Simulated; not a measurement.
# PtC2Si4Sb6, a composed functional: a self-consistent calculation at fixed positions

Program: an electronic-structure code (development build), plane waves with its own PAW datasets. The cell is a known structure type with other elements put in, then strained and with its atoms displaced. It was generated, and needn't be a real material.

## Input

Lengths are in Å, energies in eV and positions fractional. Keys for the starting density, mixing and convergence are left out.

```yaml
crystal:
  lattice:
    - [4.268317, 0.009978, 0.20951]
    - [-2.125517, 3.917824, -0.189574]
    - [-1.274132, 0.901924, 17.671909]
  atoms:
    - { symbol: Pt, position: [0.024401, 0.974374, 0.00515] }
    - { symbol: C, position: [0.432191, 0.572777, 0.305655] }
    - { symbol: C, position: [0.564777, 0.421224, 0.697974] }
    - { symbol: Si, position: [0.133783, 0.859664, 0.408745] }
    - { symbol: Si, position: [0.866485, 0.136818, 0.596778] }
    - { symbol: Sb, position: [0.705693, 0.323255, 0.038595] }
    - { symbol: Sb, position: [0.291142, 0.658578, 0.948466] }
    - { symbol: Sb, position: [0.792844, 0.15834, 0.445132] }
    - { symbol: Sb, position: [0.191238, 0.775157, 0.555093] }
    - { symbol: Si, position: [0.694237, 0.264148, 0.20342] }
    - { symbol: Si, position: [0.24927, 0.723737, 0.800205] }
    - { symbol: Sb, position: [0.050319, 0.94141, 0.153021] }
    - { symbol: Sb, position: [0.94182, 0.032529, 0.850389] }
kpoints:
  mp_grid: { grid: [5, 5, 1], shift: [0.5, 0.5, 0.5] }
magnetization:
  spin_polarized: false
scf:
  occupations: { method: cold, width: 0.1417 }
  lower_state_search: "off"
hamiltonian:
  pseudopotentials: { kind: paw }
  xc:
    exchange: { pbe: { weight: 1.0, kappa: 1.11, mu: 0.2431 } }
    correlation: lyp
basis:
  ecutwfc: 420
```

## Result

- Free energy: -54649.1385 eV per cell, -4203.7799 eV per atom (its zero depends on the PAW datasets)
- Energy extrapolated to zero smearing: -54649.1366 eV per cell
- Valence electrons: 132
- k-points at the start of the run: 13
- Spin: not polarised

Electrons near each atom are the smooth valence density's integral over a sphere (radii in Å: Pt 1.40, C 1.06, Si 1.40, Sb 1.40). The spheres may overlap, only waves up to 11 Å⁻¹ are summed, and the values aren't ionic charges.

| Atom | Electrons |
|---|---|
| Pt 1 | 17.51 |
| C 2 | 3.01 |
| C 3 | 3.01 |
| Si 4 | 3.29 |
| Si 5 | 3.19 |
| Sb 6 | 13.44 |
| Sb 7 | 13.48 |
| Sb 8 | 13.26 |
| Sb 9 | 13.24 |
| Si 10 | 3.07 |
| Si 11 | 3.18 |
| Sb 12 | 13.23 |
| Sb 13 | 13.25 |

Long-wave Fourier components of the smooth valence density, as its integral over the cell times exp(-iG·r), in electrons:

| h k l | d, Å | Re | Im |
|---|---|---|---|
| 0 0 1 | 17.729 | 28.6 | 0.53 |
| 0 0 2 | 8.864 | 43.6 | 1.14 |
| 0 0 3 | 5.910 | -2.48 | 1.22 |
| 0 0 4 | 4.432 | 9.62 | 0.58 |
| 0 1 0 | 3.922 | 27.4 | 4.71 |
| 0 1 1 | 3.853 | 1.12 | -1.54 |
| 0 1 -1 | 3.806 | 13.4 | 3.00 |
| 1 0 0 | 3.759 | 30.1 | -1.36 |
| 1 -1 0 | 3.745 | -1.78 | -2.22 |
| 1 -1 -1 | 3.690 | 29.5 | -5.27 |
| 1 0 -1 | 3.681 | 6.01 | -1.77 |
| 1 0 1 | 3.672 | 18.3 | -1.69 |
| 1 -1 1 | 3.640 | 12.4 | -7.48 |
| 0 1 2 | 3.626 | 10.4 | 2.32 |

This state isn't known to be the ground state.
